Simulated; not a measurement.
# Eu2Ge2Se8Cd2, LDA: a self-consistent calculation at fixed positions

Program: an electronic-structure code (development build), plane waves with its own PAW datasets. The cell is a slab in vacuum. It was generated, and needn't be a real material.

## Input

Lengths are in Å, energies in eV and positions fractional. Keys for the starting density, mixing and convergence are left out.

```yaml
crystal:
  lattice:
    - [12.111258, 0.0, 0.0]
    - [1.297083, -5.98036, 0.0]
    - [0.0, 0.0, 16.066846]
  atoms:
    - { symbol: Eu, position: [0.462562, 0.570604, 0.060156], spin: 7.0 }
    - { symbol: Eu, position: [0.856484, 0.383281, 0.214992], spin: -7.0 }
    - { symbol: Ge, position: [0.194471, 0.307017, 0.074448] }
    - { symbol: Ge, position: [0.707901, 0.871788, 0.055104] }
    - { symbol: Se, position: [0.111403, 0.232526, 0.195212] }
    - { symbol: Se, position: [0.682345, 0.246235, 0.080713] }
    - { symbol: Se, position: [0.382629, 0.095297, 0.061048] }
    - { symbol: Se, position: [0.405354, 0.4179, 0.246001] }
    - { symbol: Se, position: [0.901105, 0.87118, 0.258254] }
    - { symbol: Se, position: [0.892199, 0.659448, 0.044557] }
    - { symbol: Se, position: [0.635749, 0.728837, 0.167097] }
    - { symbol: Se, position: [0.189846, 0.670961, 0.077492] }
    - { symbol: Cd, position: [0.107946, 0.78943, 0.213685] }
    - { symbol: Cd, position: [0.575122, 0.088085, 0.254519] }
kpoints:
  mp_grid: { grid: [2, 3, 1], shift: [0.0, 0.5, 0.0] }
magnetization:
  spin_polarized: true
scf:
  occupations: { method: fermi_dirac }
hamiltonian:
  pseudopotentials: { kind: paw }
  xc: lda
basis:
  ecutwfc: 420
```

## Result

- Free energy: -84868.0923 eV per cell, -6062.0066 eV per atom (its zero depends on the PAW datasets)
- Energy extrapolated to zero smearing: -84867.8956 eV per cell
- Valence electrons: 230
- k-points at the start of the run: 4
- Spin: collinear

Electrons near each atom are the smooth valence density's integral over a sphere (radii in Å: Eu 1.40, Ge 1.40, Se 1.40, Cd 1.40). The spheres may overlap, only waves up to 11 Å⁻¹ are summed, and the values aren't ionic charges. The spin moments are the program's own, from other spheres that don't overlap.

| Atom | Electrons | Spin moment, μB |
|---|---|---|
| Eu 1 | 14.71 | 6.67 |
| Eu 2 | 14.68 | -6.68 |
| Ge 3 | 13.14 | 0.00 |
| Ge 4 | 13.15 | -0.01 |
| Se 5 | 15.05 | 0.01 |
| Se 6 | 15.05 | -0.01 |
| Se 7 | 14.92 | -0.03 |
| Se 8 | 14.81 | -0.04 |
| Se 9 | 14.94 | 0.04 |
| Se 10 | 14.86 | 0.01 |
| Se 11 | 15.16 | 0.00 |
| Se 12 | 15.16 | -0.01 |
| Cd 13 | 18.76 | 0.00 |
| Cd 14 | 18.66 | 0.00 |

Long-wave Fourier components of the smooth valence density, as the integral over the cell of the density times exp(-iG·r), in electrons:

| h k l | d, Å | Re | Im |
|---|---|---|---|
| 0 0 1 | 16.067 | 118 | -157 |
| 1 0 0 | 11.836 | -5.28 | 6.90 |
| 1 0 1 | 9.529 | -2.66 | -4.33 |
| 1 0 -1 | 9.529 | -15.2 | 1.24 |
| 0 0 2 | 8.033 | -29.6 | -109 |
| 1 0 2 | 6.647 | -21.0 | -4.17 |
| 1 0 -2 | 6.647 | -12.5 | -9.57 |
| 0 1 0 | 5.980 | -4.70 | 7.33 |
| 2 0 0 | 5.918 | -1.53 | -19.0 |
| 1 1 0 | 5.861 | -18.3 | 39.3 |
| 0 1 1 | 5.605 | -12.6 | 7.87 |
| 0 1 -1 | 5.605 | -12.2 | 11.6 |
| 2 0 1 | 5.553 | -40.3 | -21.2 |
| 2 0 -1 | 5.553 | -0.39 | -0.85 |

This state isn't known to be the ground state.
